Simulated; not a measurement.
# Rh3B2Ce, LDA: a self-consistent calculation at fixed positions

Program: an electronic-structure code (development build), plane waves with its own PAW datasets. The cell matches entry 1533605 of the Crystallography Open Database, at 1.017 times its volume per atom.

## Input

Lengths are in Å, energies in eV and positions fractional. Keys for the starting density, mixing and convergence are left out.

```yaml
crystal:
  lattice:
    - [5.500152, 0.0, 0.0]
    - [-2.750076, 4.763273, 0.0]
    - [0.0, 0.0, 3.096978]
  atoms:
    - { symbol: Rh, position: [0.0, 0.5, 0.5] }
    - { symbol: Rh, position: [0.5, 0.0, 0.5] }
    - { symbol: Rh, position: [0.5, 0.5, 0.5] }
    - { symbol: B, position: [0.3333, 0.6667, 0.0] }
    - { symbol: B, position: [0.6666, 0.3333, 0.0] }
    - { symbol: Ce, position: [0.0, 0.0, 0.0] }
kpoints:
  mp_grid: { grid: [4, 4, 6], shift: [0.0, 0.0, 0.5] }
magnetization:
  spin_polarized: false
scf:
  occupations: { method: cold, width: 0.0113 }
  lower_state_search: "off"
hamiltonian:
  pseudopotentials: { kind: paw }
  xc: lda
basis:
  ecutwfc: 420
```

## Result

- Free energy: -25536.9884 eV per cell, -4256.1647 eV per atom (its zero depends on the PAW datasets)
- Energy extrapolated to zero smearing: -25536.9882 eV per cell
- Valence electrons: 69
- k-points at the start of the run: 21
- Spin: not polarised

Electrons near each atom are the smooth valence density's integral over a sphere (radii in Å: Rh 1.40, B 1.15, Ce 1.40). The spheres may overlap, only waves up to 11 Å⁻¹ are summed, and the values aren't ionic charges.

| Atom | Electrons |
|---|---|
| Rh 1 | 16.60 |
| Rh 2 | 16.60 |
| Rh 3 | 16.60 |
| B 4 | 2.97 |
| B 5 | 2.97 |
| Ce 6 | 9.44 |

Long-wave Fourier components of the smooth valence density, as its integral over the cell times exp(-iG·r), in electrons:

| h k l | d, Å | Re | Im |
|---|---|---|---|
| 0 1 0 | 4.763 | -8.20 | 0.00 |
| 1 0 0 | 4.763 | -8.20 | 0.00 |
| 1 -1 0 | 4.763 | -8.20 | 0.00 |
| 0 0 1 | 3.097 | -25.3 | 0.00 |
| 1 1 0 | 2.750 | -3.85 | 0.00 |
| 1 -2 0 | 2.750 | -3.85 | 0.00 |
| 2 -1 0 | 2.750 | -3.85 | 0.00 |
| 0 1 1 | 2.596 | 11.7 | 0.00 |
| 0 1 -1 | 2.596 | 11.7 | 0.00 |
| 1 0 1 | 2.596 | 11.7 | 0.00 |
| 1 0 -1 | 2.596 | 11.7 | 0.00 |
| 1 -1 1 | 2.596 | 11.7 | 0.00 |
| 1 -1 -1 | 2.596 | 11.7 | 0.00 |
| 0 2 0 | 2.382 | 27.2 | 0.00 |

This state isn't known to be the ground state.
